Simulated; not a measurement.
# SrB2O5Cu, r2SCAN: a self-consistent calculation at fixed positions

Program: an electronic-structure code (development build), plane waves with its own PAW datasets. The cell is a known structure type with other elements put in, at an estimated volume. It was generated, and needn't be a real material.

## Input

Lengths are in Å, energies in eV and positions fractional. Keys for the starting density, mixing and convergence are left out.

```yaml
crystal:
  lattice:
    - [3.207982, 4.533717, 0.0]
    - [3.207982, -4.533717, 0.0]
    - [0.420209, 0.0, -3.906189]
  atoms:
    - { symbol: Sr, position: [0.0, 0.0, 0.0] }
    - { symbol: B, position: [0.4879, 0.8705, 0.6] }
    - { symbol: B, position: [0.1295, 0.5121, 0.4] }
    - { symbol: O, position: [0.238, 0.762, 0.5] }
    - { symbol: O, position: [0.5411, 0.0853, 0.757] }
    - { symbol: O, position: [0.9147, 0.4589, 0.243] }
    - { symbol: O, position: [0.6666, 0.7608, 0.535] }
    - { symbol: O, position: [0.2392, 0.3334, 0.465] }
    - { symbol: Cu, position: [0.5898, 0.4102, 0.5], spin: 1.0 }
kpoints:
  mp_grid: { grid: [4, 4, 5], shift: [0.5, 0.5, 0.5] }
magnetization:
  spin_polarized: true
scf:
  occupations: { method: fermi_dirac }
hamiltonian:
  pseudopotentials: { kind: paw }
  xc: r2scan
basis:
  ecutwfc: 500
```

## Result

- Free energy: -13350.7794 eV per cell, -1483.4199 eV per atom (its zero depends on the PAW datasets)
- Energy extrapolated to zero smearing: -13350.7793 eV per cell
- Valence electrons: 65
- k-points at the start of the run: 26
- Spin: collinear
- Total spin moment of the cell: about 1.0 μB

Electrons near each atom are the smooth valence density's integral over a sphere (radii in Å: Sr 1.40, B 1.15, O 0.95, Cu 1.40). The spheres may overlap, only waves up to 11 Å⁻¹ are summed, and the values aren't ionic charges. The spin moments are the program's own, from other spheres that don't overlap.

| Atom | Electrons | Spin moment, μB |
|---|---|---|
| Sr 1 | 7.93 | 0.00 |
| B 2 | 5.56 | 0.00 |
| B 3 | 5.56 | 0.00 |
| O 4 | 6.04 | 0.00 |
| O 5 | 5.92 | 0.05 |
| O 6 | 5.92 | 0.05 |
| O 7 | 5.94 | 0.07 |
| O 8 | 5.94 | 0.07 |
| Cu 9 | 19.26 | 0.67 |

Long-wave Fourier components of the smooth valence density, as its integral over the cell times exp(-iG·r), in electrons:

| h k l | d, Å | Re | Im |
|---|---|---|---|
| 0 1 0 | 5.217 | -10.4 | -5.51 |
| 1 0 0 | 5.217 | -10.4 | 5.51 |
| 1 -1 0 | 4.534 | 4.20 | -10.2 |
| 0 0 1 | 3.906 | -27.3 | 0.00 |
| 0 1 1 | 3.267 | 18.4 | 12.2 |
| 1 0 1 | 3.267 | 18.4 | -12.2 |
| 1 1 0 | 3.190 | 7.72 | 0.00 |
| 0 1 -1 | 3.003 | 19.8 | -8.45 |
| 1 0 -1 | 3.003 | 19.8 | 8.45 |
| 1 -1 1 | 2.959 | -3.56 | 7.32 |
| 1 -1 -1 | 2.959 | -3.56 | 7.32 |
| 1 -2 0 | 2.731 | 5.64 | 13.7 |
| 2 -1 0 | 2.731 | 5.64 | 13.7 |
| 1 1 1 | 2.611 | -10.2 | 0.00 |

This state isn't known to be the ground state.
